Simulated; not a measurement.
# Cd4As6I2, PBE: a self-consistent calculation at fixed positions

Program: an electronic-structure code (development build), plane waves with its own PAW datasets. The cell is strained, with displaced atoms. It was generated, and needn't be a real material.

## Input

Lengths are in Å, energies in eV and positions fractional. Keys for the starting density, mixing and convergence are left out.

```yaml
crystal:
  lattice:
    - [4.093559, 4.712617, -0.014635]
    - [4.081557, -4.702063, 0.019867]
    - [1.419306, 0.029943, -7.649262]
  atoms:
    - { symbol: Cd, position: [0.403028, 0.11907, 0.700174] }
    - { symbol: Cd, position: [0.889662, 0.601713, 0.785009] }
    - { symbol: Cd, position: [0.633308, 0.934846, 0.256598] }
    - { symbol: Cd, position: [0.125009, 0.400848, 0.220332] }
    - { symbol: As, position: [0.185576, 0.072387, 0.027168] }
    - { symbol: As, position: [0.903883, 0.810964, 0.444529] }
    - { symbol: As, position: [0.789796, 0.937935, 0.972636] }
    - { symbol: As, position: [0.115447, 0.187927, 0.495373] }
    - { symbol: As, position: [0.774322, 0.181996, 0.768735] }
    - { symbol: As, position: [0.179309, 0.76889, 0.285336] }
    - { symbol: I, position: [0.402812, 0.633165, 0.728063] }
    - { symbol: I, position: [0.63621, 0.348907, 0.272206] }
kpoints:
  mp_grid: { grid: [3, 3, 3], shift: [0.5, 0.5, 0.5] }
magnetization:
  spin_polarized: false
scf:
  occupations: { method: fermi_dirac }
  lower_state_search: "off"
hamiltonian:
  pseudopotentials: { kind: paw }
  xc: pbe
basis:
  ecutwfc: 420
```

## Result

- Free energy: -77177.9847 eV per cell, -6431.4987 eV per atom (its zero depends on the PAW datasets)
- Energy extrapolated to zero smearing: -77177.9826 eV per cell
- Valence electrons: 204
- k-points at the start of the run: 14
- Spin: not polarised

Electrons near each atom are the smooth valence density's integral over a sphere (radii in Å: Cd 1.40, As 1.40, I 1.40). The spheres may overlap, only waves up to 11 Å⁻¹ are summed, and the values aren't ionic charges.

| Atom | Electrons |
|---|---|
| Cd 1 | 18.87 |
| Cd 2 | 18.67 |
| Cd 3 | 19.03 |
| Cd 4 | 18.99 |
| As 5 | 13.98 |
| As 6 | 14.48 |
| As 7 | 14.56 |
| As 8 | 14.07 |
| As 9 | 14.44 |
| As 10 | 14.55 |
| I 11 | 15.10 |
| I 12 | 15.18 |

Long-wave Fourier components of the smooth valence density, as its integral over the cell times exp(-iG·r), in electrons:

| h k l | d, Å | Re | Im |
|---|---|---|---|
| 0 0 1 | 7.650 | -4.26 | -5.87 |
| 1 0 0 | 6.117 | 15.5 | 4.99 |
| 0 1 0 | 6.110 | 23.8 | -5.49 |
| 1 0 1 | 5.151 | -7.62 | -2.32 |
| 0 1 1 | 5.119 | 8.81 | -3.03 |
| 1 -1 0 | 4.707 | 0.58 | 0.70 |
| 0 1 -1 | 4.491 | 3.21 | 2.11 |
| 1 0 -1 | 4.475 | 8.23 | 18.6 |
| 1 -1 1 | 4.022 | 15.1 | 9.49 |
| 1 1 0 | 4.019 | -22.7 | 16.0 |
| 1 -1 -1 | 3.996 | -20.9 | 7.34 |
| 1 1 1 | 3.859 | 10.3 | -0.33 |
| 0 0 2 | 3.825 | -58.9 | 8.90 |
| 1 0 2 | 3.474 | 5.05 | 7.46 |

This state isn't known to be the ground state.
